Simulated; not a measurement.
# Ba2S6Ta2, PBE: a self-consistent calculation at fixed positions

Program: an electronic-structure code (development build), plane waves with its own PAW datasets. The cell matches entry 4343774 of the Crystallography Open Database, at 1.022 times its volume per atom.

## Input

Lengths are in Å, energies in eV and positions fractional. Keys for the starting density, mixing and convergence are left out.

```yaml
crystal:
  lattice:
    - [6.896862, 0.0, 0.0]
    - [-3.448431, 5.972858, 0.0]
    - [0.0, 0.0, 5.786675]
  atoms:
    - { symbol: Ba, position: [0.3333, 0.6667, 0.75] }
    - { symbol: Ba, position: [0.6666, 0.3333, 0.25] }
    - { symbol: S, position: [0.1686, 0.3372, 0.25] }
    - { symbol: S, position: [0.8314, 0.1686, 0.75] }
    - { symbol: S, position: [0.6628, 0.8314, 0.25] }
    - { symbol: S, position: [0.8314, 0.6628, 0.75] }
    - { symbol: S, position: [0.1686, 0.8314, 0.25] }
    - { symbol: S, position: [0.3372, 0.1686, 0.75] }
    - { symbol: Ta, position: [0.0, 0.0, 0.0] }
    - { symbol: Ta, position: [0.0, 0.0, 0.5] }
kpoints:
  mp_grid: { grid: [3, 3, 3], shift: [0.0, 0.0, 0.0] }
magnetization:
  spin_polarized: false
scf:
  occupations: { method: fermi_dirac }
  lower_state_search: "off"
hamiltonian:
  pseudopotentials: { kind: paw }
  xc: pbe
basis:
  ecutwfc: 420
```

## Result

- Free energy: -37191.1278 eV per cell, -3719.1128 eV per atom (its zero depends on the PAW datasets)
- Energy extrapolated to zero smearing: -37191.0888 eV per cell
- Valence electrons: 82
- k-points at the start of the run: 8
- Spin: not polarised

Electrons near each atom are the smooth valence density's integral over a sphere (radii in Å: Ba 1.40, S 1.32, Ta 1.40). The spheres may overlap, only waves up to 11 Å⁻¹ are summed, and the values aren't ionic charges.

| Atom | Electrons |
|---|---|
| Ba 1 | 7.29 |
| Ba 2 | 7.29 |
| S 3 | 5.44 |
| S 4 | 5.44 |
| S 5 | 5.44 |
| S 6 | 5.44 |
| S 7 | 5.44 |
| S 8 | 5.44 |
| Ta 9 | 11.31 |
| Ta 10 | 11.31 |

Long-wave Fourier components of the smooth valence density, as its integral over the cell times exp(-iG·r), in electrons:

| h k l | d, Å | Re | Im |
|---|---|---|---|
| 0 1 0 | 5.973 | 18.6 | 0.00 |
| 1 0 0 | 5.973 | 18.6 | 0.00 |
| 1 -1 0 | 5.973 | 18.6 | 0.00 |
| 0 1 1 | 4.156 | -2.16 | 0.00 |
| 0 1 -1 | 4.156 | 2.16 | 0.00 |
| 1 0 1 | 4.156 | 2.16 | 0.00 |
| 1 0 -1 | 4.156 | -2.16 | 0.00 |
| 1 -1 1 | 4.156 | -2.16 | 0.00 |
| 1 -1 -1 | 4.156 | 2.16 | 0.00 |
| 1 1 0 | 3.448 | 17.0 | 0.00 |
| 1 -2 0 | 3.448 | 17.0 | 0.00 |
| 2 -1 0 | 3.448 | 17.0 | 0.01 |
| 0 2 0 | 2.986 | 1.72 | 0.00 |
| 2 0 0 | 2.986 | 1.73 | 0.00 |

This state isn't known to be the ground state.
